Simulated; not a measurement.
# Mn4O6Sb3, PBE: a self-consistent calculation at fixed positions

Program: an electronic-structure code (development build), plane waves with its own PAW datasets. The system is an isolated atom, molecule or cluster in a periodic box.

## Input

Lengths are in Å, energies in eV and positions fractional. Keys for the starting density, mixing and convergence are left out.

```yaml
crystal:
  lattice:
    - [14.96773, 0.0, 0.0]
    - [0.0, 14.96773, 0.0]
    - [0.0, 0.0, 14.96773]
  atoms:
    - { symbol: Mn, position: [0.329875761, 0.401719866, 0.5] }
    - { symbol: O, position: [0.451741229, 0.395430408, 0.429915323] }
    - { symbol: O, position: [0.378134531, 0.506289458, 0.570084677] }
    - { symbol: O, position: [0.565169476, 0.597809894, 0.565633263] }
    - { symbol: Sb, position: [0.329875761, 0.597809894, 0.5] }
    - { symbol: Mn, position: [0.5, 0.695619787, 0.5] }
    - { symbol: Mn, position: [0.5, 0.5, 0.5] }
    - { symbol: O, position: [0.621865469, 0.506289458, 0.429915323] }
    - { symbol: O, position: [0.434830524, 0.597809894, 0.434366737] }
    - { symbol: O, position: [0.548258771, 0.395430408, 0.570084677] }
    - { symbol: Sb, position: [0.5, 0.303909973, 0.5] }
    - { symbol: Mn, position: [0.670124239, 0.401719866, 0.5] }
    - { symbol: Sb, position: [0.670124239, 0.597809894, 0.5] }
kpoints:
  mp_grid: { grid: [1, 1, 1], shift: [0.0, 0.0, 0.0] }
magnetization:
  spin_polarized: false
scf:
  occupations: { method: gaussian, width: 0.0391 }
  lower_state_search: "off"
hamiltonian:
  pseudopotentials: { kind: paw }
  xc: pbe
basis:
  ecutwfc: 420
```

## Result

- Free energy: -38432.6583 eV per cell, -2956.3583 eV per atom (its zero depends on the PAW datasets)
- Energy extrapolated to zero smearing: -38432.6133 eV per cell
- Valence electrons: 141
- k-points at the start of the run: 1
- Spin: not polarised

Electrons near each atom are the smooth valence density's integral over a sphere (radii in Å: Mn 1.40, O 0.95, Sb 1.40). The spheres may overlap, only waves up to 11 Å⁻¹ are summed, and the values aren't ionic charges.

| Atom | Electrons |
|---|---|
| Mn 1 | 14.18 |
| O 2 | 5.71 |
| O 3 | 5.71 |
| O 4 | 5.74 |
| Sb 5 | 13.70 |
| Mn 6 | 14.26 |
| Mn 7 | 14.96 |
| O 8 | 5.71 |
| O 9 | 5.74 |
| O 10 | 5.71 |
| Sb 11 | 13.66 |
| Mn 12 | 14.18 |
| Sb 13 | 13.70 |

Long-wave Fourier components of the smooth valence density, as its integral over the cell times exp(-iG·r), in electrons:

| h k l | d, Å | Re | Im |
|---|---|---|---|
| 0 0 1 | 14.968 | -135 | 0.00 |
| 0 1 0 | 14.968 | -103 | -0.02 |
| 1 0 0 | 14.968 | -103 | 0.00 |
| 0 1 1 | 10.584 | 98.6 | -0.04 |
| 0 1 -1 | 10.584 | 98.6 | -0.04 |
| 1 0 1 | 10.584 | 98.5 | 0.00 |
| 1 0 -1 | 10.584 | 98.2 | 0.00 |
| 1 1 0 | 10.584 | 72.9 | 0.33 |
| 1 -1 0 | 10.584 | 72.9 | -0.33 |
| 1 1 1 | 8.642 | -69.8 | -0.22 |
| 1 1 -1 | 8.642 | -68.4 | -0.15 |
| 1 -1 1 | 8.642 | -69.8 | 0.22 |
| 1 -1 -1 | 8.642 | -68.4 | 0.15 |
| 0 0 2 | 7.484 | 118 | 0.00 |

This state isn't known to be the ground state.
